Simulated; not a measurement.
# Ga2RhCo, r2SCAN: a self-consistent calculation at fixed positions

Program: an electronic-structure code (development build), plane waves with its own PAW datasets. The cell is disordered. It was generated, and needn't be a real material.

## Input

Lengths are in Å, energies in eV and positions fractional. Keys for the starting density, mixing and convergence are left out.

```yaml
crystal:
  lattice:
    - [3.809121, -0.108638, 0.449531]
    - [-0.421089, 3.906602, -0.301844]
    - [-0.368695, -0.326846, 3.398592]
  atoms:
    - { symbol: Ga, position: [0.970713, 0.810617, 0.770267] }
    - { symbol: Ga, position: [0.442994, 0.471917, 0.842309] }
    - { symbol: Rh, position: [0.401467, 0.000521, 0.294679] }
    - { symbol: Co, position: [0.929069, 0.402658, 0.200611] }
kpoints:
  mp_grid: { grid: [5, 5, 5], shift: [0.0, 0.0, 0.5] }
magnetization:
  spin_polarized: false
scf:
  occupations: { method: fermi_dirac }
  lower_state_search: "off"
hamiltonian:
  pseudopotentials: { kind: paw }
  xc: r2scan
basis:
  ecutwfc: 500
```

## Result

- Free energy: -19126.9377 eV per cell, -4781.7344 eV per atom (its zero depends on the PAW datasets)
- Energy extrapolated to zero smearing: -19126.9046 eV per cell
- Valence electrons: 60
- k-points at the start of the run: 63
- Spin: not polarised

Electrons near each atom are the smooth valence density's integral over a sphere (radii in Å: Ga 1.40, Rh 1.40, Co 1.39). The spheres may overlap, only waves up to 11 Å⁻¹ are summed, and the values aren't ionic charges.

| Atom | Electrons |
|---|---|
| Ga 1 | 12.72 |
| Ga 2 | 12.74 |
| Rh 3 | 16.68 |
| Co 4 | 17.11 |

Long-wave Fourier components of the smooth valence density, as its integral over the cell times exp(-iG·r), in electrons:

| h k l | d, Å | Re | Im |
|---|---|---|---|
| 0 1 0 | 3.851 | -5.09 | -0.42 |
| 1 0 0 | 3.797 | 2.85 | -3.05 |
| 0 0 1 | 3.390 | 7.40 | -6.45 |
| 1 -1 0 | 2.921 | -7.27 | -10.1 |
| 0 1 -1 | 2.772 | 3.24 | 2.21 |
| 1 0 -1 | 2.543 | 1.54 | 2.74 |
| 1 1 0 | 2.529 | -4.42 | -3.01 |
| 1 0 1 | 2.515 | 2.51 | 0.43 |
| 0 1 1 | 2.365 | -21.0 | -4.87 |
| 1 -1 1 | 2.346 | 5.71 | 29.1 |
| 1 1 -1 | 2.145 | 26.4 | -15.8 |
| 1 -1 -1 | 2.100 | 0.42 | -23.0 |
| 1 1 1 | 1.927 | -17.2 | 16.6 |
| 0 2 0 | 1.925 | 10.9 | 15.6 |

This state isn't known to be the ground state.
